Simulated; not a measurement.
# Pb2CoInO6, a composed functional: a self-consistent calculation at fixed positions

Program: an electronic-structure code (development build), plane waves with its own PAW datasets. The cell is a known structure type with other elements put in, then strained and with its atoms displaced. It was generated, and needn't be a real material.

## Input

Lengths are in Å, energies in eV and positions fractional. Keys for the starting density, mixing and convergence are left out.

```yaml
crystal:
  lattice:
    - [-2.726905, 2.832834, 3.909693]
    - [2.723106, -2.73855, 3.840317]
    - [2.720329, 2.731974, -3.843004]
  atoms:
    - { symbol: Pb, position: [0.218704, 0.744161, 0.465099] }
    - { symbol: Pb, position: [0.736732, 0.244938, 0.464455] }
    - { symbol: Co, position: [0.015414, 0.009194, 0.992904] }
    - { symbol: In, position: [0.52083, 0.508426, 0.035081] }
    - { symbol: O, position: [0.244185, 0.225021, 0.494429] }
    - { symbol: O, position: [0.246033, 0.774513, 0.005264] }
    - { symbol: O, position: [0.736232, 0.737222, 0.455954] }
    - { symbol: O, position: [0.763433, 0.239567, 0.009731] }
    - { symbol: O, position: [0.247072, 0.257748, 0.96984] }
    - { symbol: O, position: [0.750976, 0.742866, 0.018653] }
kpoints:
  mp_grid: { grid: [2, 3, 3], shift: [0, 0, 0] }
magnetization:
  spin_polarized: false
scf:
  occupations: { method: fermi_dirac }
hamiltonian:
  pseudopotentials: { kind: paw }
  xc: { exchange: pbesol, correlation: pbesol, exx: { coeff: 0.267 } }
basis:
  ecutwfc: 420
```

## Result

The hybrid ran on the mesh above. Its free energy and density were then corrected to a 4×4×5 mesh, by adding the change that a PBEsol run showed between the two meshes.

- Free energy: -37616.6464 eV per cell, -3761.6646 eV per atom (its zero depends on the PAW datasets)
- Valence electrons: 94
- k-points at the start of the run: 10
- Spin: not polarised

Electrons near each atom are the smooth valence density's integral over a sphere (radii in Å: Pb 1.40, Co 1.39, In 1.40, O 0.95). The spheres may overlap, only waves up to 11 Å⁻¹ are summed, and the values aren't ionic charges.

| Atom | Electrons |
|---|---|
| Pb 1 | 11.70 |
| Pb 2 | 11.65 |
| Co 3 | 17.46 |
| In 4 | 13.76 |
| O 5 | 5.61 |
| O 6 | 5.67 |
| O 7 | 5.94 |
| O 8 | 5.69 |
| O 9 | 5.78 |
| O 10 | 5.71 |

Long-wave Fourier components of the smooth valence density, as its integral over the cell times exp(-iG·r), in electrons:

| h k l | d, Å | Re | Im |
|---|---|---|---|
| 1 0 0 | 4.572 | 6.25 | 0.03 |
| 0 1 -1 | 4.468 | 2.34 | -2.98 |
| 1 0 -1 | 4.456 | 1.33 | -2.63 |
| 0 1 0 | 4.452 | 5.68 | -0.27 |
| 1 -1 0 | 3.896 | 14.8 | -3.82 |
| 0 0 1 | 3.886 | 14.9 | -7.08 |
| 1 1 -1 | 3.874 | 14.5 | -1.26 |
| 1 -1 1 | 2.782 | 23.2 | 2.18 |
| 2 0 -1 | 2.771 | 23.6 | -2.29 |
| 1 1 0 | 2.766 | 23.5 | -2.98 |
| 0 2 -1 | 2.723 | 23.6 | -1.79 |
| 1 1 -2 | 2.722 | 23.3 | -2.83 |
| 1 -1 -1 | 2.722 | 23.7 | -0.51 |
| 2 -1 0 | 2.377 | 1.92 | -0.45 |

This state isn't known to be the ground state.
